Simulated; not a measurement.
# KRh2P2, a composed functional: a self-consistent calculation at fixed positions

Program: an electronic-structure code (development build), plane waves with its own PAW datasets. The cell is strained, with displaced atoms. It was generated, and needn't be a real material.

## Input

Lengths are in Å, energies in eV and positions fractional. Keys for the starting density, mixing and convergence are left out.

```yaml
crystal:
  lattice:
    - [-0.001535, 3.922345, 0.004174]
    - [3.930519, -0.001535, -0.002085]
    - [1.967978, 1.953426, -6.567323]
  atoms:
    - { symbol: K, position: [0.039958, 0.052782, 0.941901] }
    - { symbol: Rh, position: [0.819039, 0.324439, 0.461812] }
    - { symbol: Rh, position: [0.292108, 0.758322, 0.489336] }
    - { symbol: P, position: [0.392422, 0.390369, 0.2997] }
    - { symbol: P, position: [0.591707, 0.661606, 0.732026] }
kpoints:
  mp_grid: { grid: [5, 5, 3], shift: [0.0, 0.0, 0.0] }
magnetization:
  spin_polarized: false
scf:
  occupations: { method: gaussian, width: 0.0293 }
  lower_state_search: "off"
hamiltonian:
  pseudopotentials: { kind: paw }
  xc: { exchange: b88, correlation: pbe }
basis:
  ecutwfc: 420
```

## Result

- Free energy: -15902.0276 eV per cell, -3180.4055 eV per atom (its zero depends on the PAW datasets)
- Energy extrapolated to zero smearing: -15902.0264 eV per cell
- Valence electrons: 53
- k-points at the start of the run: 38
- Spin: not polarised

Electrons near each atom are the smooth valence density's integral over a sphere (radii in Å: K 1.40, Rh 1.40, P 1.39). The spheres may overlap, only waves up to 11 Å⁻¹ are summed, and the values aren't ionic charges.

| Atom | Electrons |
|---|---|
| K 1 | 7.89 |
| Rh 2 | 16.53 |
| Rh 3 | 16.55 |
| P 4 | 5.19 |
| P 5 | 4.50 |

Long-wave Fourier components of the smooth valence density, as its integral over the cell times exp(-iG·r), in electrons:

| h k l | d, Å | Re | Im |
|---|---|---|---|
| 0 0 1 | 6.568 | -24.7 | -1.73 |
| 0 1 1 | 3.767 | 6.02 | 0.70 |
| 0 1 0 | 3.764 | -2.75 | -0.07 |
| 1 0 0 | 3.761 | 3.60 | -2.40 |
| 1 0 1 | 3.756 | 3.93 | 0.76 |
| 0 0 2 | 3.284 | 21.7 | 11.2 |
| 0 1 2 | 2.927 | 6.56 | 0.81 |
| 1 0 -1 | 2.925 | 3.26 | -0.74 |
| 0 1 -1 | 2.924 | 12.2 | -5.79 |
| 1 0 2 | 2.919 | 5.62 | 1.84 |
| 1 -1 0 | 2.777 | -12.2 | 2.81 |
| 1 1 1 | 2.775 | -10.2 | 7.01 |
| 1 -1 -1 | 2.560 | 22.0 | -5.62 |
| 1 1 0 | 2.557 | 18.2 | -12.4 |

This state isn't known to be the ground state.
